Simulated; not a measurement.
# B2Ni2Er, r2SCAN: a self-consistent calculation at fixed positions

Program: an electronic-structure code (development build), plane waves with its own PAW datasets. The cell is a known structure type with other elements put in, at an estimated volume. It was generated, and needn't be a real material.

## Input

Lengths are in Å, energies in eV and positions fractional. Keys for the starting density, mixing and convergence are left out.

```yaml
crystal:
  lattice:
    - [0.0, 3.469477, 0.0]
    - [3.469477, 0.0, 0.0]
    - [1.734739, 1.734739, -4.632715]
  atoms:
    - { symbol: B, position: [0.378, 0.378, 0.244] }
    - { symbol: B, position: [0.622, 0.622, 0.756] }
    - { symbol: Ni, position: [0.75, 0.25, 0.5] }
    - { symbol: Ni, position: [0.25, 0.75, 0.5] }
    - { symbol: Er, position: [0.0, 0.0, 0.0] }
kpoints:
  mp_grid: { grid: [6, 6, 4], shift: [0.0, 0.0, 0.5] }
magnetization:
  spin_polarized: false
scf:
  occupations: { method: fermi_dirac }
  lower_state_search: standard
hamiltonian:
  pseudopotentials: { kind: paw }
  xc: r2scan
basis:
  ecutwfc: 500
```

## Result

- Free energy: -24102.5473 eV per cell, -4820.5095 eV per atom (its zero depends on the PAW datasets)
- Energy extrapolated to zero smearing: -24102.3601 eV per cell
- Valence electrons: 64
- k-points at the start of the run: 72 (the crystal's symmetry wasn't imposed)
- Spin: not polarised

Electrons near each atom are the smooth valence density's integral over a sphere (radii in Å: B 1.15, Ni 1.38, Er 1.40). The spheres may overlap, only waves up to 11 Å⁻¹ are summed, and the values aren't ionic charges.

| Atom | Electrons |
|---|---|
| B 1 | 2.86 |
| B 2 | 2.86 |
| Ni 3 | 18.34 |
| Ni 4 | 18.34 |
| Er 5 | 20.11 |

Long-wave Fourier components of the smooth valence density, as its integral over the cell times exp(-iG·r), in electrons:

| h k l | d, Å | Re | Im |
|---|---|---|---|
| 0 0 1 | 4.633 | -13.5 | 0.00 |
| 0 1 1 | 3.249 | 13.1 | 0.00 |
| 1 0 1 | 3.249 | 13.1 | 0.00 |
| 0 1 0 | 3.249 | 13.1 | 0.00 |
| 1 0 0 | 3.249 | 13.1 | 0.00 |
| 1 -1 0 | 2.453 | -10.0 | 0.00 |
| 1 1 1 | 2.453 | -10.0 | 0.00 |
| 0 0 2 | 2.316 | 33.5 | 0.00 |
| 0 1 2 | 2.307 | 12.9 | 0.00 |
| 1 0 2 | 2.307 | 12.9 | 0.00 |
| 0 1 -1 | 2.307 | 12.9 | 0.00 |
| 1 0 -1 | 2.307 | 12.9 | 0.00 |
| 1 1 2 | 2.168 | 33.4 | 0.00 |
| 1 -1 1 | 2.168 | 33.4 | 0.00 |

This state isn't known to be the ground state.
